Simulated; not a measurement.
# Ga4La2, r2SCAN: a self-consistent calculation at fixed positions

Program: an electronic-structure code (development build), plane waves with its own PAW datasets. The cell is a slab in vacuum. It was generated, and needn't be a real material.

## Input

Lengths are in Å, energies in eV and positions fractional. Keys for the starting density, mixing and convergence are left out.

```yaml
crystal:
  lattice:
    - [7.945355, 0.0, 0.0]
    - [1.344135, -4.232883, 0.0]
    - [0.0, 0.0, 11.991349]
  atoms:
    - { symbol: Ga, position: [0.265126, 0.379905, 0.190552] }
    - { symbol: Ga, position: [0.723498, 0.65491, 0.099062] }
    - { symbol: Ga, position: [0.415713, 0.789055, 0.156652] }
    - { symbol: Ga, position: [0.970778, 0.549573, 0.247607] }
    - { symbol: La, position: [0.02368, 0.978728, 0.048023] }
    - { symbol: La, position: [0.669091, 0.185644, 0.308269] }
kpoints:
  mp_grid: { grid: [3, 4, 1], shift: [0.0, 0.5, 0.0] }
magnetization:
  spin_polarized: false
scf:
  occupations: { method: fermi_dirac }
  lower_state_search: "off"
hamiltonian:
  pseudopotentials: { kind: paw }
  xc: r2scan
basis:
  ecutwfc: 500
```

## Result

- Free energy: -27689.9333 eV per cell, -4614.9889 eV per atom (its zero depends on the PAW datasets)
- Energy extrapolated to zero smearing: -27689.8481 eV per cell
- Valence electrons: 74
- k-points at the start of the run: 6
- Spin: not polarised

Electrons near each atom are the smooth valence density's integral over a sphere (radii in Å: Ga 1.40, La 1.40). The spheres may overlap, only waves up to 11 Å⁻¹ are summed, and the values aren't ionic charges.

| Atom | Electrons |
|---|---|
| Ga 1 | 12.14 |
| Ga 2 | 12.02 |
| Ga 3 | 12.08 |
| Ga 4 | 12.09 |
| La 5 | 8.15 |
| La 6 | 8.11 |

Long-wave Fourier components of the smooth valence density, as its integral over the cell times exp(-iG·r), in electrons:

| h k l | d, Å | Re | Im |
|---|---|---|---|
| 0 0 1 | 11.991 | 28.3 | -55.1 |
| 1 0 0 | 7.573 | 2.86 | 2.52 |
| 1 0 1 | 6.403 | 1.01 | -1.46 |
| 1 0 -1 | 6.403 | 2.14 | -1.79 |
| 0 0 2 | 5.996 | -20.6 | -29.6 |
| 1 0 2 | 4.701 | -5.64 | 10.9 |
| 1 0 -2 | 4.701 | 7.89 | 1.58 |
| 1 1 0 | 4.289 | -12.0 | -3.04 |
| 0 1 0 | 4.233 | -12.9 | 10.4 |
| 1 1 1 | 4.038 | -1.86 | 3.04 |
| 1 1 -1 | 4.038 | -3.46 | -23.2 |
| 0 0 3 | 3.997 | -14.1 | 1.04 |
| 0 1 1 | 3.991 | 3.66 | 27.0 |
| 0 1 -1 | 3.991 | -6.85 | -1.75 |

This state isn't known to be the ground state.
